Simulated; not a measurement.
# FeKS2O8, r2SCAN: a self-consistent calculation at fixed positions

Program: an electronic-structure code (development build), plane waves with its own PAW datasets. The cell is strained, with displaced atoms. It was generated, and needn't be a real material.

## Input

Lengths are in Å, energies in eV and positions fractional. Keys for the starting density, mixing and convergence are left out.

```yaml
crystal:
  lattice:
    - [4.113053, 2.681616, -0.057845]
    - [4.143392, -2.729612, -0.065263]
    - [0.799971, -0.01526, -7.810488]
  atoms:
    - { symbol: Fe, position: [0.978366, 0.008942, 0.999788] }
    - { symbol: K, position: [0.987201, 0.022855, 0.498473] }
    - { symbol: S, position: [0.320895, 0.368957, 0.825426] }
    - { symbol: S, position: [0.599977, 0.626667, 0.195767] }
    - { symbol: O, position: [0.257554, 0.213411, 0.963746] }
    - { symbol: O, position: [0.762265, 0.76606, 0.070482] }
    - { symbol: O, position: [0.315563, 0.316215, 0.634273] }
    - { symbol: O, position: [0.672208, 0.636482, 0.389008] }
    - { symbol: O, position: [0.709316, 0.26633, 0.823713] }
    - { symbol: O, position: [0.774459, 0.31784, 0.175076] }
    - { symbol: O, position: [0.298932, 0.7844, 0.211188] }
    - { symbol: O, position: [0.217697, 0.714616, 0.820618] }
kpoints:
  mp_grid: { grid: [4, 4, 3], shift: [0.0, 0.5, 0.0] }
magnetization:
  spin_polarized: false
scf:
  occupations: { method: fermi_dirac }
  lower_state_search: "off"
hamiltonian:
  pseudopotentials: { kind: paw }
  xc: r2scan
basis:
  ecutwfc: 500
```

## Result

- Free energy: -12381.8568 eV per cell, -1031.8214 eV per atom (its zero depends on the PAW datasets)
- Energy extrapolated to zero smearing: -12381.7423 eV per cell
- Valence electrons: 85
- k-points at the start of the run: 24
- Spin: not polarised

Electrons near each atom are the smooth valence density's integral over a sphere (radii in Å: Fe 1.40, K 1.40, S 1.32, O 0.95). The spheres may overlap, only waves up to 11 Å⁻¹ are summed, and the values aren't ionic charges.

| Atom | Electrons |
|---|---|
| Fe 1 | 15.82 |
| K 2 | 7.81 |
| S 3 | 9.01 |
| S 4 | 10.31 |
| O 5 | 6.13 |
| O 6 | 5.98 |
| O 7 | 5.77 |
| O 8 | 5.76 |
| O 9 | 5.64 |
| O 10 | 6.01 |
| O 11 | 6.10 |
| O 12 | 5.80 |

Long-wave Fourier components of the smooth valence density, as its integral over the cell times exp(-iG·r), in electrons:

| h k l | d, Å | Re | Im |
|---|---|---|---|
| 0 0 1 | 7.798 | 22.4 | -1.23 |
| 0 1 0 | 4.540 | 8.04 | -2.13 |
| 1 0 0 | 4.494 | 9.66 | 1.39 |
| 1 1 0 | 4.100 | 21.4 | -3.17 |
| 0 1 1 | 4.042 | 23.5 | -1.13 |
| 1 0 1 | 4.002 | 22.3 | 2.61 |
| 0 0 2 | 3.899 | 8.81 | 0.53 |
| 1 1 1 | 3.817 | -10.5 | 1.00 |
| 0 1 -1 | 3.814 | -5.03 | -1.42 |
| 1 0 -1 | 3.793 | -5.56 | -0.40 |
| 1 1 -1 | 3.466 | 24.5 | 3.12 |
| 0 1 2 | 3.060 | 19.8 | -4.46 |
| 1 0 2 | 3.039 | 20.4 | 3.14 |
| 1 1 2 | 3.006 | -0.62 | 5.59 |

This state isn't known to be the ground state.
